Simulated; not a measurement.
# N2Ti5I2Cu, PBE: a self-consistent calculation at fixed positions

Program: an electronic-structure code (development build), plane waves with its own PAW datasets. The cell is a stack of two films. It was generated, and needn't be a real material.

## Input

Lengths are in Å, energies in eV and positions fractional. Keys for the starting density, mixing and convergence are left out.

```yaml
crystal:
  lattice:
    - [3.975431, 0.003314, 0.067033]
    - [0.002909, 3.817722, 0.047262]
    - [0.224166, 0.180057, 14.138677]
  atoms:
    - { symbol: "N", position: [0.114245, 0.761846, 0.295672] }
    - { symbol: "N", position: [0.594302, 0.221655, 0.33808] }
    - { symbol: Ti, position: [0.121581, 0.264704, 0.364415] }
    - { symbol: Ti, position: [0.626513, 0.762888, 0.267335] }
    - { symbol: I, position: [0.149262, 0.766133, 0.51986] }
    - { symbol: I, position: [0.674413, 0.252937, 0.120011] }
    - { symbol: Ti, position: [0.166891, 0.568083, 0.732774] }
    - { symbol: Cu, position: [0.658642, 0.511161, 0.873703] }
    - { symbol: Ti, position: [0.147587, 0.019319, 0.887641] }
    - { symbol: Ti, position: [0.690385, 0.055514, 0.702678] }
kpoints:
  mp_grid: { grid: [5, 5, 2], shift: [0.5, 0.5, 0.5] }
magnetization:
  spin_polarized: false
scf:
  occupations: { method: fermi_dirac }
  lower_state_search: "off"
hamiltonian:
  pseudopotentials: { kind: paw }
  xc: pbe
basis:
  ecutwfc: 420
```

## Result

- Free energy: -34920.7371 eV per cell, -3492.0737 eV per atom (its zero depends on the PAW datasets)
- Energy extrapolated to zero smearing: -34920.5527 eV per cell
- Valence electrons: 123
- k-points at the start of the run: 25
- Spin: not polarised

Electrons near each atom are the smooth valence density's integral over a sphere (radii in Å: N 1.02, Ti 1.40, I 1.40, Cu 1.40). The spheres may overlap, only waves up to 11 Å⁻¹ are summed, and the values aren't ionic charges.

| Atom | Electrons |
|---|---|
| N 1 | 4.89 |
| N 2 | 4.90 |
| Ti 3 | 11.26 |
| Ti 4 | 11.25 |
| I 5 | 15.12 |
| I 6 | 15.12 |
| Ti 7 | 10.83 |
| Cu 8 | 18.43 |
| Ti 9 | 10.56 |
| Ti 10 | 10.69 |

Long-wave Fourier components of the smooth valence density, as its integral over the cell times exp(-iG·r), in electrons:

| h k l | d, Å | Re | Im |
|---|---|---|---|
| 0 0 1 | 14.130 | 0.09 | 5.18 |
| 0 0 2 | 7.065 | -20.4 | 21.0 |
| 0 0 3 | 4.710 | -9.57 | 5.18 |
| 1 0 0 | 3.974 | -0.84 | 7.93 |
| 1 0 1 | 3.858 | -11.1 | 27.4 |
| 0 1 0 | 3.817 | -5.43 | 0.71 |
| 1 0 -1 | 3.793 | -19.4 | 18.6 |
| 0 1 1 | 3.708 | -15.7 | -21.0 |
| 0 1 -1 | 3.662 | 0.29 | -7.65 |
| 0 0 4 | 3.532 | -15.3 | -6.28 |
| 1 0 2 | 3.513 | 16.9 | -8.57 |
| 1 0 -2 | 3.416 | 1.61 | -16.1 |
| 0 1 2 | 3.394 | 0.26 | -9.23 |
| 0 1 -2 | 3.323 | 4.11 | 10.7 |

This state isn't known to be the ground state.
